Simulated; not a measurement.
# O6Ti2V2, PBE +U: a self-consistent calculation at fixed positions

Program: an electronic-structure code (development build), plane waves with its own PAW datasets. The cell is a known structure type with other elements put in, at an estimated volume. It was generated, and needn't be a real material.

## Input

Lengths are in Å, energies in eV and positions fractional. Keys for the starting density, mixing and convergence are left out.

```yaml
crystal:
  lattice:
    - [2.34937915, -4.51312027, 0.0]
    - [0.0, 2.86806424, -4.20262614]
    - [5.5095036, 0.0, 0.0]
  atoms:
    - { symbol: O, position: [0.823, 0.779, 0.735] }
    - { symbol: O, position: [0.486, 0.044, 0.735] }
    - { symbol: O, position: [0.221, 0.442, 0.735] }
    - { symbol: O, position: [0.177, 0.221, 0.265] }
    - { symbol: O, position: [0.514, 0.956, 0.265] }
    - { symbol: O, position: [0.779, 0.558, 0.265] }
    - { symbol: Ti, position: [0.707, 0.8535, 0.4395] }
    - { symbol: Ti, position: [0.293, 0.1465, 0.5605] }
    - { symbol: V, position: [0.2902, 0.6451, 0.0647] }
    - { symbol: V, position: [0.7098, 0.3549, 0.9353] }
kpoints:
  mp_grid: { grid: [5, 4, 4], shift: [0.5, 0.5, 0.0] }
magnetization:
  spin_polarized: true
scf:
  occupations: { method: gaussian, width: 0.2659 }
hamiltonian:
  pseudopotentials: { kind: paw }
  xc: pbe
  hubbard:
    projectors: all-electron-ortho-atomic
    sites:
      - { species: Ti, l: d, u_eff: 5.43 }
      - { species: V, l: d, u_eff: 6.11 }
basis:
  ecutwfc: 420
```

## Result

- Free energy: -14225.3679 eV per cell, -1422.5368 eV per atom (its zero depends on the PAW datasets)
- Energy extrapolated to zero smearing: -14225.3679 eV per cell
- Valence electrons: 86
- k-points at the start of the run: 40 (the crystal's symmetry wasn't imposed)
- Spin: collinear
- Total spin moment of the cell: about 0.0 μB

Electrons near each atom are the smooth valence density's integral over a sphere (radii in Å: O 0.95, Ti 1.40, V 1.40). The spheres may overlap, only waves up to 11 Å⁻¹ are summed, and the values aren't ionic charges. The spin moments are the program's own, from other spheres that don't overlap.

| Atom | Electrons | Spin moment, μB |
|---|---|---|
| O 1 | 5.83 | 0.00 |
| O 2 | 5.83 | 0.00 |
| O 3 | 5.83 | 0.00 |
| O 4 | 5.83 | 0.00 |
| O 5 | 5.83 | 0.00 |
| O 6 | 5.83 | 0.00 |
| Ti 7 | 11.97 | 0.00 |
| Ti 8 | 11.97 | 0.00 |
| V 9 | 12.33 | 2.21 |
| V 10 | 12.33 | -2.21 |

Long-wave Fourier components of the smooth valence density, as its integral over the cell times exp(-iG·r), in electrons:

| h k l | d, Å | Re | Im |
|---|---|---|---|
| 0 0 1 | 4.661 | -0.95 | 0.00 |
| 0 1 0 | 4.203 | 0.49 | 0.00 |
| 1 -1 0 | 4.203 | 0.49 | 0.00 |
| 1 0 1 | 4.203 | 0.49 | 0.00 |
| 1 0 0 | 3.728 | -12.9 | 0.00 |
| 0 1 1 | 3.728 | -12.9 | 0.00 |
| 1 -1 1 | 3.728 | -12.9 | 0.00 |
| 0 1 -1 | 2.739 | -22.2 | 0.00 |
| 1 -1 -1 | 2.739 | -22.2 | 0.00 |
| 1 0 2 | 2.739 | -22.2 | 0.00 |
| 1 -2 0 | 2.544 | 15.8 | 0.00 |
| 1 1 1 | 2.544 | 15.8 | 0.00 |
| 2 -1 1 | 2.544 | 15.8 | 0.00 |
| 1 0 -1 | 2.361 | -0.20 | 0.00 |

This state isn't known to be the ground state.
